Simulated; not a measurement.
# Ti2Ge2O10, a composed functional: a self-consistent calculation at fixed positions

Program: an electronic-structure code (development build), plane waves with its own PAW datasets. The cell is a known structure type with other elements put in, at an estimated volume. It was generated, and needn't be a real material.

## Input

Lengths are in Å, energies in eV and positions fractional. Keys for the starting density, mixing and convergence are left out.

```yaml
crystal:
  lattice:
    - [6.32896426, 0.0, 0.0]
    - [0.0, 6.32896426, 0.0]
    - [0.0, 0.0, 4.06622074]
  atoms:
    - { symbol: Ti, position: [0.25, 0.25, 0.7828] }
    - { symbol: Ti, position: [0.75, 0.75, 0.2172] }
    - { symbol: Ge, position: [0.25, 0.75, 0.5] }
    - { symbol: Ge, position: [0.75, 0.25, 0.5] }
    - { symbol: O, position: [0.25, 0.25, 0.2172] }
    - { symbol: O, position: [0.75, 0.75, 0.7828] }
    - { symbol: O, position: [0.7737, 0.4462, 0.2902] }
    - { symbol: O, position: [0.0538, 0.7737, 0.2902] }
    - { symbol: O, position: [0.7263, 0.0538, 0.2902] }
    - { symbol: O, position: [0.4462, 0.7263, 0.2902] }
    - { symbol: O, position: [0.2263, 0.5538, 0.7098] }
    - { symbol: O, position: [0.9462, 0.2263, 0.7098] }
    - { symbol: O, position: [0.2737, 0.9462, 0.7098] }
    - { symbol: O, position: [0.5538, 0.2737, 0.7098] }
kpoints:
  mp_grid: { grid: [3, 3, 5], shift: [0.0, 0.0, 0.5] }
magnetization:
  spin_polarized: false
scf:
  occupations: { method: fermi_dirac, width: 0.0304 }
  lower_state_search: "off"
hamiltonian:
  pseudopotentials: { kind: paw }
  xc: { exchange: { rpbe: 0.47, pbe: 0.53 }, correlation: lyp }
basis:
  ecutwfc: 420
```

## Result

- Free energy: -19276.3716 eV per cell, -1376.8837 eV per atom (its zero depends on the PAW datasets)
- Energy extrapolated to zero smearing: -19276.3449 eV per cell
- Valence electrons: 112
- k-points at the start of the run: 9
- Spin: not polarised

Electrons near each atom are the smooth valence density's integral over a sphere (radii in Å: Ti 1.40, Ge 1.40, O 0.95). The spheres may overlap, only waves up to 11 Å⁻¹ are summed, and the values aren't ionic charges.

| Atom | Electrons |
|---|---|
| Ti 1 | 12.06 |
| Ti 2 | 12.06 |
| Ge 3 | 19.06 |
| Ge 4 | 19.06 |
| O 5 | 5.58 |
| O 6 | 5.58 |
| O 7 | 5.95 |
| O 8 | 5.95 |
| O 9 | 5.95 |
| O 10 | 5.95 |
| O 11 | 5.95 |
| O 12 | 5.95 |
| O 13 | 5.95 |
| O 14 | 5.95 |

Long-wave Fourier components of the smooth valence density, as its integral over the cell times exp(-iG·r), in electrons:

| h k l | d, Å | Re | Im |
|---|---|---|---|
| 1 1 0 | 4.475 | 7.82 | 0.00 |
| 1 -1 0 | 4.475 | -7.82 | 0.00 |
| 0 0 1 | 4.066 | -26.4 | 0.00 |
| 0 1 1 | 3.421 | 18.3 | 0.00 |
| 0 1 -1 | 3.421 | -18.3 | 0.00 |
| 1 0 1 | 3.421 | 18.3 | 0.00 |
| 1 0 -1 | 3.421 | -18.3 | 0.00 |
| 0 2 0 | 3.164 | -46.7 | 0.00 |
| 2 0 0 | 3.164 | -46.7 | 0.00 |
| 1 1 1 | 3.010 | -26.8 | 0.00 |
| 1 1 -1 | 3.010 | -26.8 | 0.00 |
| 1 -1 1 | 3.010 | 26.8 | 0.00 |
| 1 -1 -1 | 3.010 | 26.8 | 0.00 |
| 0 2 1 | 2.497 | 13.7 | 0.00 |

This state isn't known to be the ground state.
